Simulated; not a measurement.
# K2AgBr6, r2SCAN: a self-consistent calculation at fixed positions

Program: an electronic-structure code (development build), plane waves with its own PAW datasets. The cell is a known structure type with other elements put in, at an estimated volume. It was generated, and needn't be a real material.

## Input

Lengths are in Å, energies in eV and positions fractional. Keys for the starting density, mixing and convergence are left out.

```yaml
crystal:
  lattice:
    - [0.0, 5.103874, 5.103874]
    - [5.103874, 0.0, 5.103874]
    - [5.103874, 5.103874, 0.0]
  atoms:
    - { symbol: K, position: [0.25, 0.25, 0.25] }
    - { symbol: K, position: [0.75, 0.75, 0.75] }
    - { symbol: Ag, position: [0.0, 0.0, 0.0] }
    - { symbol: Br, position: [0.755, 0.245, 0.245] }
    - { symbol: Br, position: [0.245, 0.755, 0.245] }
    - { symbol: Br, position: [0.245, 0.755, 0.755] }
    - { symbol: Br, position: [0.755, 0.245, 0.755] }
    - { symbol: Br, position: [0.245, 0.245, 0.755] }
    - { symbol: Br, position: [0.755, 0.755, 0.245] }
kpoints:
  mp_grid: { grid: [3, 3, 3], shift: [0.0, 0.0, 0.0] }
magnetization:
  spin_polarized: false
scf:
  occupations: { method: fermi_dirac }
  lower_state_search: "off"
hamiltonian:
  pseudopotentials: { kind: paw }
  xc: r2scan
basis:
  ecutwfc: 500
```

## Result

- Free energy: -27454.3638 eV per cell, -3050.4849 eV per atom (its zero depends on the PAW datasets)
- Energy extrapolated to zero smearing: -27454.3170 eV per cell
- Valence electrons: 79
- k-points at the start of the run: 4
- Spin: not polarised

Electrons near each atom are the smooth valence density's integral over a sphere (radii in Å: K 1.40, Ag 1.40, Br 1.40). The spheres may overlap, only waves up to 11 Å⁻¹ are summed, and the values aren't ionic charges.

| Atom | Electrons |
|---|---|
| K 1 | 7.79 |
| K 2 | 7.79 |
| Ag 3 | 18.26 |
| Br 4 | 6.06 |
| Br 5 | 6.06 |
| Br 6 | 6.06 |
| Br 7 | 6.06 |
| Br 8 | 6.06 |
| Br 9 | 6.06 |

Long-wave Fourier components of the smooth valence density, as its integral over the cell times exp(-iG·r), in electrons:

| h k l | d, Å | Re | Im |
|---|---|---|---|
| 0 0 1 | 5.893 | 17.8 | 0.00 |
| 0 1 0 | 5.893 | 17.8 | 0.00 |
| 1 0 0 | 5.893 | 17.8 | 0.00 |
| 1 1 1 | 5.893 | 17.8 | 0.00 |
| 0 1 1 | 5.104 | 12.4 | 0.00 |
| 1 0 1 | 5.104 | 12.4 | 0.00 |
| 1 1 0 | 5.104 | 12.4 | 0.00 |
| 0 1 -1 | 3.609 | 17.9 | 0.00 |
| 1 0 -1 | 3.609 | 17.9 | 0.00 |
| 1 1 2 | 3.609 | 17.9 | 0.00 |
| 1 2 1 | 3.609 | 17.9 | 0.00 |
| 1 -1 0 | 3.609 | 17.9 | 0.00 |
| 2 1 1 | 3.609 | 17.9 | 0.00 |
| 0 1 2 | 3.078 | 12.6 | 0.00 |

This state isn't known to be the ground state.
